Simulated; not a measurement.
# Cs2Cl6Re, r2SCAN: a self-consistent calculation at fixed positions

Program: an electronic-structure code (development build), plane waves with its own PAW datasets. The cell is disordered. It was generated, and needn't be a real material.

## Input

Lengths are in Å, energies in eV and positions fractional. Keys for the starting density, mixing and convergence are left out.

```yaml
crystal:
  lattice:
    - [7.221293, -0.909269, 0.144302]
    - [0.345736, 6.07806, 0.456671]
    - [-0.522641, 0.310321, 6.612122]
  atoms:
    - { symbol: Cs, position: [0.669723, 0.221399, 0.992381] }
    - { symbol: Cs, position: [0.15834, 0.506595, 0.672465] }
    - { symbol: Cl, position: [0.419192, 0.658479, 0.099952] }
    - { symbol: Cl, position: [0.795971, 0.154559, 0.508942] }
    - { symbol: Cl, position: [0.227428, 0.976955, 0.925398] }
    - { symbol: Cl, position: [0.063124, 0.628794, 0.152592] }
    - { symbol: Cl, position: [0.615221, 0.72623, 0.677178] }
    - { symbol: Cl, position: [0.553729, 0.441143, 0.42405] }
    - { symbol: Re, position: [0.116428, 0.043992, 0.320454] }
kpoints:
  mp_grid: { grid: [3, 3, 3], shift: [0.5, 0.0, 0.0] }
magnetization:
  spin_polarized: false
scf:
  occupations: { method: fermi_dirac }
  lower_state_search: "off"
hamiltonian:
  pseudopotentials: { kind: paw }
  xc: r2scan
basis:
  ecutwfc: 500
```

## Result

- Free energy: -28752.7326 eV per cell, -3194.7481 eV per atom (its zero depends on the PAW datasets)
- Energy extrapolated to zero smearing: -28752.5396 eV per cell
- Valence electrons: 75
- k-points at the start of the run: 14
- Spin: not polarised

Electrons near each atom are the smooth valence density's integral over a sphere (radii in Å: Cs 1.40, Cl 1.28, Re 1.40). The spheres may overlap, only waves up to 11 Å⁻¹ are summed, and the values aren't ionic charges.

| Atom | Electrons |
|---|---|
| Cs 1 | 6.68 |
| Cs 2 | 6.69 |
| Cl 3 | 6.08 |
| Cl 4 | 6.11 |
| Cl 5 | 6.13 |
| Cl 6 | 6.14 |
| Cl 7 | 6.10 |
| Cl 8 | 6.06 |
| Re 9 | 12.88 |

Long-wave Fourier components of the smooth valence density, as the integral over the cell of the density times exp(-iG·r), in electrons:

| h k l | d, Å | Re | Im |
|---|---|---|---|
| 1 0 0 | 7.252 | 2.66 | -7.87 |
| 0 0 1 | 6.584 | -2.17 | -8.00 |
| 0 1 0 | 6.053 | 2.15 | -0.46 |
| 1 0 -1 | 5.019 | 3.10 | 1.53 |
| 1 -1 0 | 4.790 | 2.08 | -0.22 |
| 1 0 1 | 4.742 | -9.65 | -13.3 |
| 0 1 1 | 4.729 | -1.89 | 0.19 |
| 1 1 0 | 4.516 | 18.6 | -6.62 |
| 0 1 -1 | 4.225 | 3.17 | 11.1 |
| 1 -1 -1 | 4.130 | -2.71 | 0.83 |
| 1 1 1 | 3.812 | -4.96 | -9.54 |
| 1 -1 1 | 3.659 | -17.8 | -10.3 |
| 1 1 -1 | 3.642 | 1.57 | 12.2 |
| 2 0 0 | 3.626 | -1.29 | -22.0 |

This state isn't known to be the ground state.
